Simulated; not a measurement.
# Mg3Sb2, LDA: a self-consistent calculation at fixed positions

Program: an electronic-structure code (development build), plane waves with its own PAW datasets. The cell is disordered. It was generated, and needn't be a real material.

## Input

Lengths are in Å, energies in eV and positions fractional. Keys for the starting density, mixing and convergence are left out.

```yaml
crystal:
  lattice:
    - [4.985118, -0.562172, 0.370768]
    - [0.471399, 5.383454, 0.009863]
    - [-0.870878, 0.908931, 5.040687]
  atoms:
    - { symbol: Mg, position: [0.585095, 0.881597, 0.533428] }
    - { symbol: Mg, position: [0.992773, 0.460506, 0.62882] }
    - { symbol: Sb, position: [0.521496, 0.235701, 0.910446] }
    - { symbol: Sb, position: [0.323763, 0.704111, 0.042914] }
    - { symbol: Mg, position: [0.053036, 0.112864, 0.239653] }
kpoints:
  mp_grid: { grid: [4, 4, 4], shift: [0.0, 0.0, 0.0] }
magnetization:
  spin_polarized: false
scf:
  occupations: { method: tetrahedron }
  lower_state_search: "off"
hamiltonian:
  pseudopotentials: { kind: paw }
  xc: lda
basis:
  ecutwfc: 420
```

## Result

- Free energy: -18376.2595 eV per cell, -3675.2519 eV per atom (its zero depends on the PAW datasets)
- Valence electrons: 60
- k-points at the start of the run: 36
- Spin: not polarised

Electrons near each atom are the smooth valence density's integral over a sphere (radii in Å: Mg 1.40, Sb 1.40). The spheres may overlap, only waves up to 11 Å⁻¹ are summed, and the values aren't ionic charges.

| Atom | Electrons |
|---|---|
| Mg 1 | 8.84 |
| Mg 2 | 8.82 |
| Sb 3 | 13.15 |
| Sb 4 | 13.13 |
| Mg 5 | 8.86 |

Long-wave Fourier components of the smooth valence density, as its integral over the cell times exp(-iG·r), in electrons:

| h k l | d, Å | Re | Im |
|---|---|---|---|
| 0 1 0 | 5.333 | 2.12 | -2.33 |
| 0 0 1 | 5.095 | 8.37 | 2.67 |
| 1 0 0 | 4.997 | -8.18 | -7.23 |
| 0 1 1 | 4.019 | 1.54 | -12.3 |
| 1 0 -1 | 3.785 | -4.87 | -4.77 |
| 1 -1 0 | 3.658 | -12.4 | 8.62 |
| 1 1 0 | 3.635 | -0.34 | -1.93 |
| 0 1 -1 | 3.421 | -5.15 | 5.35 |
| 1 0 1 | 3.384 | -17.2 | -18.3 |
| 1 -1 -1 | 3.284 | -7.99 | 2.39 |
| 1 1 1 | 2.998 | 10.9 | -3.55 |
| 1 1 -1 | 2.921 | 29.3 | 20.1 |
| 1 -1 1 | 2.734 | 5.42 | -19.4 |
| 0 2 0 | 2.667 | -7.26 | -2.58 |

This state isn't known to be the ground state.
